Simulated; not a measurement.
# Lu2Mg2CsTeAg5S2, a composed functional: a self-consistent calculation at fixed positions

Program: an electronic-structure code (development build), plane waves with its own PAW datasets. The cell is a stack of two films. It was generated, and needn't be a real material.

## Input

Lengths are in Å, energies in eV and positions fractional. Keys for the starting density, mixing and convergence are left out.

```yaml
crystal:
  lattice:
    - [4.894272, -0.043127, 0.055377]
    - [0.036205, -4.011494, -0.018614]
    - [0.196387, 0.078632, 17.181631]
  atoms:
    - { symbol: Lu, position: [0.544201, 0.670051, 0.076128] }
    - { symbol: Lu, position: [0.040862, 0.752524, 0.243992] }
    - { symbol: Mg, position: [0.022772, 0.214267, 0.081473] }
    - { symbol: Mg, position: [0.581034, 0.258557, 0.243903] }
    - { symbol: Cs, position: [0.950093, 0.688043, 0.729621] }
    - { symbol: Te, position: [0.931725, 0.62016, 0.414548] }
    - { symbol: Ag, position: [0.438551, 0.212114, 0.418371] }
    - { symbol: Ag, position: [0.903027, 0.181795, 0.552306] }
    - { symbol: Ag, position: [0.375049, 0.700289, 0.543619] }
    - { symbol: Ag, position: [0.942666, 0.172661, 0.931096] }
    - { symbol: Ag, position: [0.411396, 0.692926, 0.931845] }
    - { symbol: S, position: [0.405486, 0.197343, 0.615715] }
    - { symbol: S, position: [0.455202, 0.172234, 0.849403] }
kpoints:
  mp_grid: { grid: [4, 5, 1], shift: [0.5, 0.5, 0.0] }
magnetization:
  spin_polarized: false
scf:
  occupations: { method: fermi_dirac, width: 0.0178 }
  lower_state_search: "off"
hamiltonian:
  pseudopotentials: { kind: paw }
  xc: { exchange: r2scan, correlation: pbe }
total_charge: -1
basis:
  ecutwfc: 500
```

## Result

- Free energy: -85835.9144 eV per cell, -6602.7626 eV per atom (its zero depends on the PAW datasets)
- Energy extrapolated to zero smearing: -85835.9110 eV per cell
- Valence electrons: 203
- k-points at the start of the run: 10
- Spin: not polarised

Electrons near each atom are the smooth valence density's integral over a sphere (radii in Å: Lu 1.40, Mg 1.40, Cs 1.40, Te 1.40, Ag 1.40, S 1.32). The spheres may overlap, only waves up to 11 Å⁻¹ are summed, and the values aren't ionic charges.

| Atom | Electrons |
|---|---|
| Lu 1 | 22.80 |
| Lu 2 | 22.75 |
| Mg 3 | 8.99 |
| Mg 4 | 8.93 |
| Cs 5 | 6.71 |
| Te 6 | 14.15 |
| Ag 7 | 17.96 |
| Ag 8 | 17.98 |
| Ag 9 | 18.23 |
| Ag 10 | 17.98 |
| Ag 11 | 18.18 |
| S 12 | 5.49 |
| S 13 | 5.38 |

Long-wave Fourier components of the smooth valence density, as its integral over the cell times exp(-iG·r), in electrons:

| h k l | d, Å | Re | Im |
|---|---|---|---|
| 0 0 1 | 17.178 | -1.78 | -23.9 |
| 0 0 2 | 8.589 | 46.4 | 3.32 |
| 0 0 3 | 5.726 | -11.2 | 27.8 |
| 1 0 0 | 4.893 | -1.60 | -4.41 |
| 1 0 1 | 4.734 | -4.89 | -0.04 |
| 1 0 -1 | 4.678 | -10.5 | 10.6 |
| 0 0 4 | 4.294 | 7.23 | 2.81 |
| 1 0 2 | 4.294 | -18.7 | 0.61 |
| 1 0 -2 | 4.210 | -28.2 | -5.24 |
| 0 1 0 | 4.011 | -8.02 | 13.1 |
| 0 1 -1 | 3.914 | -16.1 | 6.51 |
| 0 1 1 | 3.898 | 11.6 | 22.9 |
| 1 0 3 | 3.762 | 11.6 | 24.9 |
| 1 0 -3 | 3.678 | -9.37 | -18.9 |

This state isn't known to be the ground state.
